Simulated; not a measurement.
# Cu3O7CeBa2, PBEsol: a self-consistent calculation at fixed positions

Program: an electronic-structure code (development build), plane waves with its own PAW datasets. The cell is a known structure type with other elements put in, at an estimated volume. It was generated, and needn't be a real material.

## Input

Lengths are in Å, energies in eV and positions fractional. Keys for the starting density, mixing and convergence are left out.

```yaml
crystal:
  lattice:
    - [3.89599989, 0.0, 0.0]
    - [0.0, 3.95266901, 0.0]
    - [0.0, 0.0, 11.87419936]
  atoms:
    - { symbol: Cu, position: [0.0, 0.0, 0.0] }
    - { symbol: O, position: [0.0, 0.5, 0.0] }
    - { symbol: Ce, position: [0.5, 0.5, 0.5] }
    - { symbol: O, position: [0.5, 0.0, 0.361] }
    - { symbol: O, position: [0.5, 0.0, 0.639] }
    - { symbol: O, position: [0.0, 0.5, 0.357] }
    - { symbol: O, position: [0.0, 0.5, 0.643] }
    - { symbol: Cu, position: [0.0, 0.0, 0.35] }
    - { symbol: Cu, position: [0.0, 0.0, 0.65] }
    - { symbol: O, position: [0.0, 0.0, 0.166] }
    - { symbol: O, position: [0.0, 0.0, 0.834] }
    - { symbol: Ba, position: [0.5, 0.5, 0.1824] }
    - { symbol: Ba, position: [0.5, 0.5, 0.8176] }
kpoints:
  mp_grid: { grid: [5, 5, 2], shift: [0.5, 0.5, 0.0] }
magnetization:
  spin_polarized: false
scf:
  occupations: { method: fermi_dirac }
  lower_state_search: "off"
hamiltonian:
  pseudopotentials: { kind: paw }
  xc: pbesol
basis:
  ecutwfc: 420
```

## Result

- Free energy: -41908.4645 eV per cell, -3223.7280 eV per atom (its zero depends on the PAW datasets)
- Energy extrapolated to zero smearing: -41908.3469 eV per cell
- Valence electrons: 131
- k-points at the start of the run: 18
- Spin: not polarised

Electrons near each atom are the smooth valence density's integral over a sphere (radii in Å: Cu 1.40, O 0.95, Ce 1.40, Ba 1.40). The spheres may overlap, only waves up to 11 Å⁻¹ are summed, and the values aren't ionic charges.

| Atom | Electrons |
|---|---|
| Cu 1 | 18.88 |
| O 2 | 5.55 |
| Ce 3 | 9.20 |
| O 4 | 5.61 |
| O 5 | 5.61 |
| O 6 | 5.60 |
| O 7 | 5.60 |
| Cu 8 | 19.11 |
| Cu 9 | 19.11 |
| O 10 | 5.56 |
| O 11 | 5.56 |
| Ba 12 | 7.40 |
| Ba 13 | 7.40 |

Long-wave Fourier components of the smooth valence density, as its integral over the cell times exp(-iG·r), in electrons:

| h k l | d, Å | Re | Im |
|---|---|---|---|
| 0 0 1 | 11.874 | -9.82 | 0.00 |
| 0 0 2 | 5.937 | 1.48 | 0.00 |
| 0 0 3 | 3.958 | 42.6 | 0.00 |
| 0 1 0 | 3.953 | 36.1 | 0.00 |
| 1 0 0 | 3.896 | 46.5 | 0.00 |
| 0 1 1 | 3.750 | -0.80 | 0.00 |
| 0 1 -1 | 3.750 | -0.80 | 0.00 |
| 1 0 1 | 3.702 | 9.75 | 0.00 |
| 1 0 -1 | 3.702 | 9.75 | 0.00 |
| 0 1 2 | 3.290 | -3.15 | 0.00 |
| 0 1 -2 | 3.290 | -3.15 | 0.00 |
| 1 0 2 | 3.257 | 5.42 | 0.00 |
| 1 0 -2 | 3.257 | 5.42 | 0.00 |
| 0 0 4 | 2.969 | -21.9 | 0.00 |

This state isn't known to be the ground state.
